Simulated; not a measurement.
# CrO3Ba, r2SCAN +U: a self-consistent calculation at fixed positions

Program: an electronic-structure code (development build), plane waves with its own PAW datasets. The cell is a known structure type with other elements put in, at an estimated volume. It was generated, and needn't be a real material.

## Input

Lengths are in Å, energies in eV and positions fractional. Keys for the starting density, mixing and convergence are left out.

```yaml
crystal:
  lattice:
    - [3.87478447, 0.0, 0.0]
    - [0.0, 3.87478447, 0.0]
    - [0.0, 0.0, 3.87478447]
  atoms:
    - { symbol: Cr, position: [0.0, 0.0, 0.0], spin: 2.0 }
    - { symbol: O, position: [0.5, 0.0, 0.0] }
    - { symbol: O, position: [0.0, 0.5, 0.0] }
    - { symbol: O, position: [0.0, 0.0, 0.5] }
    - { symbol: Ba, position: [0.5, 0.5, 0.5] }
kpoints:
  mp_grid: { grid: [5, 5, 5], shift: [0.5, 0.5, 0.5] }
magnetization:
  spin_polarized: true
scf:
  occupations: { method: fermi_dirac }
hamiltonian:
  pseudopotentials: { kind: paw }
  xc: r2scan
  hubbard:
    projectors: all-electron-ortho-atomic
    sites: [{ species: Cr, l: d, u_eff: 1.75 }]
basis:
  ecutwfc: 500
```

## Result

- Free energy: -11056.5170 eV per cell, -2211.3034 eV per atom (its zero depends on the PAW datasets)
- Energy extrapolated to zero smearing: -11056.4737 eV per cell
- Valence electrons: 42
- k-points at the start of the run: 10
- Spin: collinear
- Total spin moment of the cell: about 2.0 μB

Electrons near each atom are the smooth valence density's integral over a sphere (radii in Å: Cr 1.40, O 0.95, Ba 1.40). The spheres may overlap, only waves up to 11 Å⁻¹ are summed, and the values aren't ionic charges. The spin moments are the program's own, from other spheres that don't overlap.

| Atom | Electrons | Spin moment, μB |
|---|---|---|
| Cr 1 | 14.39 | 1.93 |
| O 2 | 5.76 | -0.09 |
| O 3 | 5.76 | -0.09 |
| O 4 | 5.76 | -0.09 |
| Ba 5 | 7.50 | -0.02 |

Eigenvalues of the Hubbard occupation matrices (spin up; spin down):

- Cr 1 3d: 0.36 0.36 0.85 0.85 0.85; 0.15 0.15 0.15 0.29 0.29

Long-wave Fourier components of the smooth valence density, as the integral over the cell of the density times exp(-iG·r), in electrons:

| h k l | d, Å | Re | Im |
|---|---|---|---|
| 0 0 1 | 3.875 | 10.6 | 0.00 |
| 0 1 0 | 3.875 | 10.6 | 0.00 |
| 1 0 0 | 3.875 | 10.6 | 0.00 |
| 0 1 1 | 2.740 | 7.23 | 0.00 |
| 0 1 -1 | 2.740 | 7.23 | 0.00 |
| 1 0 1 | 2.740 | 7.23 | 0.00 |
| 1 0 -1 | 2.740 | 7.23 | 0.00 |
| 1 1 0 | 2.740 | 7.23 | 0.00 |
| 1 -1 0 | 2.740 | 7.23 | 0.00 |
| 1 1 1 | 2.237 | -4.80 | 0.00 |
| 1 1 -1 | 2.237 | -4.80 | 0.00 |
| 1 -1 1 | 2.237 | -4.80 | 0.00 |
| 1 -1 -1 | 2.237 | -4.80 | 0.00 |
| 0 0 2 | 1.937 | 15.8 | 0.00 |

This state isn't known to be the ground state.
